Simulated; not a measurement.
# Al2P2O8Au, RPBE: a self-consistent calculation at fixed positions

Program: an electronic-structure code (development build), plane waves with its own PAW datasets. The cell is a crystal's, with a point defect. It was generated, and needn't be a real material.

## Input

Lengths are in Å, energies in eV and positions fractional. Keys for the starting density, mixing and convergence are left out.

```yaml
crystal:
  lattice:
    - [5.343289, 0.003606, 0.00458]
    - [-2.635486, 4.640183, 0.004093]
    - [0.007484, 0.011957, 8.724774]
  atoms:
    - { symbol: Al, position: [0.362124, 0.672559, 0.048373] }
    - { symbol: Al, position: [0.669652, 0.373298, 0.571916] }
    - { symbol: P, position: [0.313021, 0.669688, 0.438335] }
    - { symbol: P, position: [0.694949, 0.297967, 0.934137] }
    - { symbol: O, position: [0.324958, 0.622938, 0.28335] }
    - { symbol: O, position: [0.664945, 0.365038, 0.784803] }
    - { symbol: O, position: [0.566334, 0.974388, 0.990559] }
    - { symbol: O, position: [0.479292, 0.075334, 0.473849] }
    - { symbol: O, position: [0.990504, 0.427505, 0.97122] }
    - { symbol: O, position: [0.985354, 0.529606, 0.496998] }
    - { symbol: O, position: [0.549141, 0.406949, 0.025446] }
    - { symbol: O, position: [0.43676, 0.554071, 0.518529] }
    - { symbol: Au, position: [0.109076, 0.979572, 0.790791] }
kpoints:
  mp_grid: { grid: [4, 4, 2], shift: [0.5, 0.5, 0.0] }
magnetization:
  spin_polarized: true
scf:
  occupations: { method: fermi_dirac, width: 0.0123 }
hamiltonian:
  pseudopotentials: { kind: paw }
  xc: rpbe
total_charge: 1
basis:
  ecutwfc: 420
```

## Result

- Free energy: -20319.5304 eV per cell, -1563.0408 eV per atom (its zero depends on the PAW datasets)
- Energy extrapolated to zero smearing: -20319.5304 eV per cell
- Valence electrons: 82
- k-points at the start of the run: 16
- Spin: collinear, with every site's spin moment under 0.01 μB

Electrons near each atom are the smooth valence density's integral over a sphere (radii in Å: Al 1.40, P 1.39, O 0.95, Au 1.40). The spheres may overlap, only waves up to 11 Å⁻¹ are summed, and the values aren't ionic charges.

| Atom | Electrons |
|---|---|
| Al 1 | 3.69 |
| Al 2 | 4.50 |
| P 3 | 10.42 |
| P 4 | 11.81 |
| O 5 | 6.06 |
| O 6 | 6.13 |
| O 7 | 6.05 |
| O 8 | 5.71 |
| O 9 | 6.08 |
| O 10 | 5.97 |
| O 11 | 6.03 |
| O 12 | 6.20 |
| Au 13 | 17.41 |

Long-wave Fourier components of the smooth valence density, as its integral over the cell times exp(-iG·r), in electrons:

| h k l | d, Å | Re | Im |
|---|---|---|---|
| 0 0 1 | 8.725 | 4.40 | 17.4 |
| 1 0 0 | 4.648 | -6.64 | -7.71 |
| 0 1 0 | 4.642 | -5.69 | -2.73 |
| 1 -1 0 | 4.614 | -9.48 | -10.8 |
| 0 0 2 | 4.362 | 13.7 | 15.7 |
| 1 0 1 | 4.107 | 0.56 | 20.8 |
| 0 1 1 | 4.103 | 13.1 | 4.46 |
| 1 0 -1 | 4.097 | 4.98 | -3.44 |
| 0 1 -1 | 4.093 | -1.25 | -21.5 |
| 1 -1 1 | 4.079 | 21.3 | 4.10 |
| 1 -1 -1 | 4.079 | -18.1 | -13.4 |
| 1 0 2 | 3.185 | -9.81 | 13.1 |
| 0 1 2 | 3.183 | -13.8 | 0.75 |
| 1 0 -2 | 3.176 | -17.3 | 4.06 |

This state isn't known to be the ground state.
